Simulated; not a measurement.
# Si4Tb2, PBE: a self-consistent calculation at fixed positions

Program: an electronic-structure code (development build), plane waves with its own PAW datasets. The cell is disordered. It was generated, and needn't be a real material.

## Input

Lengths are in Å, energies in eV and positions fractional. Keys for the starting density, mixing and convergence are left out.

```yaml
crystal:
  lattice:
    - [5.464457, -0.750239, -0.89842]
    - [0.043181, 4.39512, 0.455286]
    - [-1.498184, 0.228662, 5.225832]
  atoms:
    - { symbol: Si, position: [0.029909, 0.52571, 0.044116] }
    - { symbol: Si, position: [0.0526, 0.544635, 0.660454] }
    - { symbol: Si, position: [0.168664, 0.011773, 0.854928] }
    - { symbol: Si, position: [0.710321, 0.194811, 0.764508] }
    - { symbol: Tb, position: [0.441429, 0.700627, 0.505771] }
    - { symbol: Tb, position: [0.655509, 0.281641, 0.219629] }
kpoints:
  mp_grid: { grid: [4, 4, 4], shift: [0.5, 0.0, 0.0] }
magnetization:
  spin_polarized: false
scf:
  occupations: { method: fermi_dirac }
  lower_state_search: "off"
hamiltonian:
  pseudopotentials: { kind: paw }
  xc: pbe
basis:
  ecutwfc: 420
```

## Result

- Free energy: -22419.7441 eV per cell, -3736.6240 eV per atom (its zero depends on the PAW datasets)
- Energy extrapolated to zero smearing: -22419.0091 eV per cell
- Valence electrons: 54
- k-points at the start of the run: 32
- Spin: not polarised

Electrons near each atom are the smooth valence density's integral over a sphere (radii in Å: Si 1.40, Tb 1.40). The spheres may overlap, only waves up to 11 Å⁻¹ are summed, and the values aren't ionic charges.

| Atom | Electrons |
|---|---|
| Si 1 | 3.84 |
| Si 2 | 3.91 |
| Si 3 | 3.44 |
| Si 4 | 3.71 |
| Tb 5 | 17.14 |
| Tb 6 | 17.11 |

Long-wave Fourier components of the smooth valence density, as its integral over the cell times exp(-iG·r), in electrons:

| h k l | d, Å | Re | Im |
|---|---|---|---|
| 1 0 0 | 5.026 | -17.5 | 6.20 |
| 0 0 1 | 4.896 | -9.59 | -8.54 |
| 1 0 -1 | 4.596 | 1.87 | -2.55 |
| 0 1 0 | 4.358 | -8.83 | -1.76 |
| 1 -1 -1 | 3.460 | 7.42 | -22.4 |
| 1 -1 0 | 3.452 | -13.8 | 2.58 |
| 0 1 1 | 3.406 | -7.74 | -11.5 |
| 1 1 0 | 3.154 | 18.0 | -3.93 |
| 0 1 -1 | 3.123 | 14.6 | -16.7 |
| 1 0 1 | 2.945 | 19.6 | 12.0 |
| 1 1 -1 | 2.931 | -9.69 | 18.5 |
| 2 0 -1 | 2.751 | 0.05 | -13.2 |
| 1 0 -2 | 2.687 | -7.25 | -14.7 |
| 2 0 0 | 2.513 | 3.77 | -3.85 |

This state isn't known to be the ground state.
